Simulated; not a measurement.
# Al2S7SeP2, PBE: a self-consistent calculation at fixed positions

Program: an electronic-structure code (development build), plane waves with its own PAW datasets. The cell is a crystal's, with a point defect. It was generated, and needn't be a real material.

## Input

Lengths are in Å, energies in eV and positions fractional. Keys for the starting density, mixing and convergence are left out.

```yaml
crystal:
  lattice:
    - [5.693321, -0.147219, 0.061431]
    - [-0.148794, 5.920887, -0.078761]
    - [0.099099, -0.125713, 9.090969]
  atoms:
    - { symbol: Al, position: [0.481664, 0.026571, 0.529719] }
    - { symbol: S, position: [0.145624, 0.298341, 0.128363] }
    - { symbol: S, position: [0.771412, 0.694682, 0.106543] }
    - { symbol: S, position: [0.118815, 0.736233, 0.878167] }
    - { symbol: S, position: [0.814045, 0.233033, 0.846987] }
    - { symbol: Al, position: [0.986886, 0.961211, 0.998166] }
    - { symbol: Se, position: [0.737188, 0.832659, 0.659809] }
    - { symbol: S, position: [0.272035, 0.160296, 0.667846] }
    - { symbol: S, position: [0.722564, 0.160184, 0.398287] }
    - { symbol: S, position: [0.245006, 0.791722, 0.380002] }
    - { symbol: P, position: [0.015227, 0.53375, 0.003437] }
    - { symbol: P, position: [0.999821, 0.005368, 0.504716] }
kpoints:
  mp_grid: { grid: [3, 3, 2], shift: [0.0, 0.5, 0.5] }
magnetization:
  spin_polarized: false
scf:
  occupations: { method: fermi_dirac }
  lower_state_search: "off"
hamiltonian:
  pseudopotentials: { kind: paw }
  xc: pbe
basis:
  ecutwfc: 420
```

## Result

- Free energy: -14368.4824 eV per cell, -1197.3735 eV per atom (its zero depends on the PAW datasets)
- Energy extrapolated to zero smearing: -14368.4765 eV per cell
- Valence electrons: 74
- k-points at the start of the run: 9
- Spin: not polarised

Electrons near each atom are the smooth valence density's integral over a sphere (radii in Å: Al 1.40, S 1.32, Se 1.40, P 1.39). The spheres may overlap, only waves up to 11 Å⁻¹ are summed, and the values aren't ionic charges.

| Atom | Electrons |
|---|---|
| Al 1 | 3.62 |
| S 2 | 5.48 |
| S 3 | 5.66 |
| S 4 | 6.13 |
| S 5 | 5.19 |
| Al 6 | 2.99 |
| Se 7 | 15.17 |
| S 8 | 5.50 |
| S 9 | 5.58 |
| S 10 | 5.29 |
| P 11 | 6.16 |
| P 12 | 4.85 |

Long-wave Fourier components of the smooth valence density, as its integral over the cell times exp(-iG·r), in electrons:

| h k l | d, Å | Re | Im |
|---|---|---|---|
| 0 0 1 | 9.087 | -4.05 | 12.1 |
| 0 1 0 | 5.913 | 14.2 | 9.46 |
| 1 0 0 | 5.687 | 13.6 | 11.2 |
| 0 1 -1 | 5.017 | -10.5 | -10.4 |
| 0 1 1 | 4.898 | -21.8 | 5.77 |
| 1 0 1 | 4.866 | 0.96 | -4.20 |
| 1 0 -1 | 4.777 | 19.0 | -4.15 |
| 0 0 2 | 4.543 | 2.12 | -8.40 |
| 1 -1 0 | 4.207 | 5.51 | 4.89 |
| 1 1 0 | 3.999 | -9.87 | 6.51 |
| 1 -1 1 | 3.868 | -6.76 | 4.18 |
| 1 -1 -1 | 3.769 | -1.89 | -10.7 |
| 1 1 -1 | 3.665 | 3.37 | 4.98 |
| 1 1 1 | 3.656 | -5.82 | -9.43 |

This state isn't known to be the ground state.
